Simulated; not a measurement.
# O6Na2H6, PBE: a self-consistent calculation at fixed positions

Program: an electronic-structure code (development build), plane waves with its own PAW datasets. The cell is a crystal's, with a point defect. It was generated, and needn't be a real material.

## Input

Lengths are in Å, energies in eV and positions fractional. Keys for the starting density, mixing and convergence are left out.

```yaml
crystal:
  lattice:
    - [2.971948, 1.668878, 4.708261]
    - [-3.013115, 1.690554, 4.726418]
    - [-0.001812, -3.548905, 4.78666]
  atoms:
    - { symbol: O, position: [0.587577, 0.866065, 0.299924] }
    - { symbol: O, position: [0.290496, 0.581826, 0.873233] }
    - { symbol: O, position: [0.874881, 0.292438, 0.579353] }
    - { symbol: O, position: [0.405093, 0.146313, 0.704412] }
    - { symbol: O, position: [0.708663, 0.415054, 0.132008] }
    - { symbol: O, position: [0.131268, 0.723512, 0.410673] }
    - { symbol: Na, position: [0.833896, 0.834683, 0.82918] }
    - { symbol: Na, position: [0.166658, 0.170919, 0.166405] }
    - { symbol: H, position: [0.636353, 0.943313, 0.358761] }
    - { symbol: H, position: [0.367048, 0.638915, 0.949307] }
    - { symbol: H, position: [0.945606, 0.362252, 0.649732] }
    - { symbol: H, position: [0.355206, 0.055589, 0.634217] }
    - { symbol: H, position: [0.638159, 0.358322, 0.059232] }
    - { symbol: H, position: [0.060253, 0.636771, 0.359918] }
kpoints:
  mp_grid: { grid: [4, 4, 4], shift: [0.5, 0.0, 0.0] }
magnetization:
  spin_polarized: true
scf:
  occupations: { method: fermi_dirac, width: 0.0698 }
hamiltonian:
  pseudopotentials: { kind: paw }
  xc: pbe
total_charge: 2
basis:
  ecutwfc: 420
```

## Result

- Free energy: -6463.3000 eV per cell, -461.6643 eV per atom (its zero depends on the PAW datasets)
- Energy extrapolated to zero smearing: -6463.2620 eV per cell
- Valence electrons: 58
- k-points at the start of the run: 32
- Spin: collinear
- Total spin moment of the cell: about 6.0 μB

Electrons near each atom are the smooth valence density's integral over a sphere (radii in Å: O 0.95, Na 1.40, H 0.66). The spheres may overlap, only waves up to 11 Å⁻¹ are summed, and the values aren't ionic charges. The spin moments are the program's own, from other spheres that don't overlap.

| Atom | Electrons | Spin moment, μB |
|---|---|---|
| O 1 | 5.56 | 0.27 |
| O 2 | 5.45 | 0.36 |
| O 3 | 5.44 | 0.36 |
| O 4 | 5.42 | 0.38 |
| O 5 | 5.49 | 0.31 |
| O 6 | 5.45 | 0.36 |
| Na 7 | 8.24 | 0.00 |
| Na 8 | 8.27 | 0.01 |
| H 9 | 1.30 | 0.00 |
| H 10 | 0.97 | -0.01 |
| H 11 | 0.96 | -0.01 |
| H 12 | 0.95 | -0.01 |
| H 13 | 1.09 | 0.00 |
| H 14 | 0.98 | -0.01 |

Long-wave Fourier components of the smooth valence density, as its integral over the cell times exp(-iG·r), in electrons:

| h k l | d, Å | Re | Im |
|---|---|---|---|
| 0 0 1 | 4.949 | 2.05 | -0.34 |
| 0 1 0 | 4.880 | 2.33 | -0.36 |
| 1 0 0 | 4.836 | 2.91 | -0.38 |
| 1 1 1 | 4.739 | -12.7 | 0.10 |
| 0 1 1 | 4.223 | -5.25 | -0.38 |
| 1 0 1 | 4.218 | -4.45 | -0.05 |
| 1 1 0 | 4.159 | -4.68 | -0.06 |
| 0 1 -1 | 3.021 | -0.87 | -0.05 |
| 1 0 -1 | 3.002 | -0.09 | -0.39 |
| 1 -1 0 | 2.992 | 1.21 | -0.03 |
| 1 1 2 | 2.976 | -8.74 | -0.28 |
| 1 2 1 | 2.925 | -8.93 | -0.07 |
| 2 1 1 | 2.905 | -9.51 | 0.31 |
| 1 0 2 | 2.571 | 5.05 | -0.32 |

This state isn't known to be the ground state.
